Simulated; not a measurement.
# RhV, PBEsol: a self-consistent calculation at fixed positions

Program: an electronic-structure code (development build), plane waves with its own PAW datasets. The cell matches entry 1523175 of the Crystallography Open Database, at 0.990 times its volume per atom.

## Input

Lengths are in Å, energies in eV and positions fractional. Keys for the starting density, mixing and convergence are left out.

```yaml
crystal:
  lattice:
    - [2.740026, 0.0, 0.0]
    - [0.0, 2.740026, 0.0]
    - [0.0, 0.0, 3.583264]
  atoms:
    - { symbol: Rh, position: [0.0, 0.0, 0.0] }
    - { symbol: V, position: [0.5, 0.5, 0.5] }
kpoints:
  mp_grid: { grid: [7, 7, 5], shift: [0.5, 0.5, 0.0] }
magnetization:
  spin_polarized: false
scf:
  occupations: { method: fermi_dirac }
  lower_state_search: "off"
hamiltonian:
  pseudopotentials: { kind: paw }
  xc: pbesol
basis:
  ecutwfc: 420
```

## Result

- Free energy: -9224.8202 eV per cell, -4612.4101 eV per atom (its zero depends on the PAW datasets)
- Energy extrapolated to zero smearing: -9224.7861 eV per cell
- Valence electrons: 30
- k-points at the start of the run: 30
- Spin: not polarised

Electrons near each atom are the smooth valence density's integral over a sphere (radii in Å: Rh 1.40, V 1.40). The spheres may overlap, only waves up to 11 Å⁻¹ are summed, and the values aren't ionic charges.

| Atom | Electrons |
|---|---|
| Rh 1 | 16.56 |
| V 2 | 12.47 |

Long-wave Fourier components of the smooth valence density, as its integral over the cell times exp(-iG·r), in electrons:

| h k l | d, Å | Re | Im |
|---|---|---|---|
| 0 0 1 | 3.583 | 2.80 | 0.00 |
| 0 1 0 | 2.740 | 2.11 | 0.00 |
| 1 0 0 | 2.740 | 2.11 | 0.00 |
| 0 1 1 | 2.177 | 13.7 | 0.00 |
| 0 1 -1 | 2.177 | 13.7 | 0.00 |
| 1 0 1 | 2.177 | 13.7 | 0.00 |
| 1 0 -1 | 2.177 | 13.7 | 0.00 |
| 1 1 0 | 1.938 | 11.7 | 0.00 |
| 1 -1 0 | 1.938 | 11.7 | 0.00 |
| 0 0 2 | 1.792 | 10.4 | 0.00 |
| 1 1 1 | 1.704 | 0.42 | 0.00 |
| 1 1 -1 | 1.704 | 0.42 | 0.00 |
| 1 -1 1 | 1.704 | 0.42 | 0.00 |
| 1 -1 -1 | 1.704 | 0.42 | 0.00 |

This state isn't known to be the ground state.
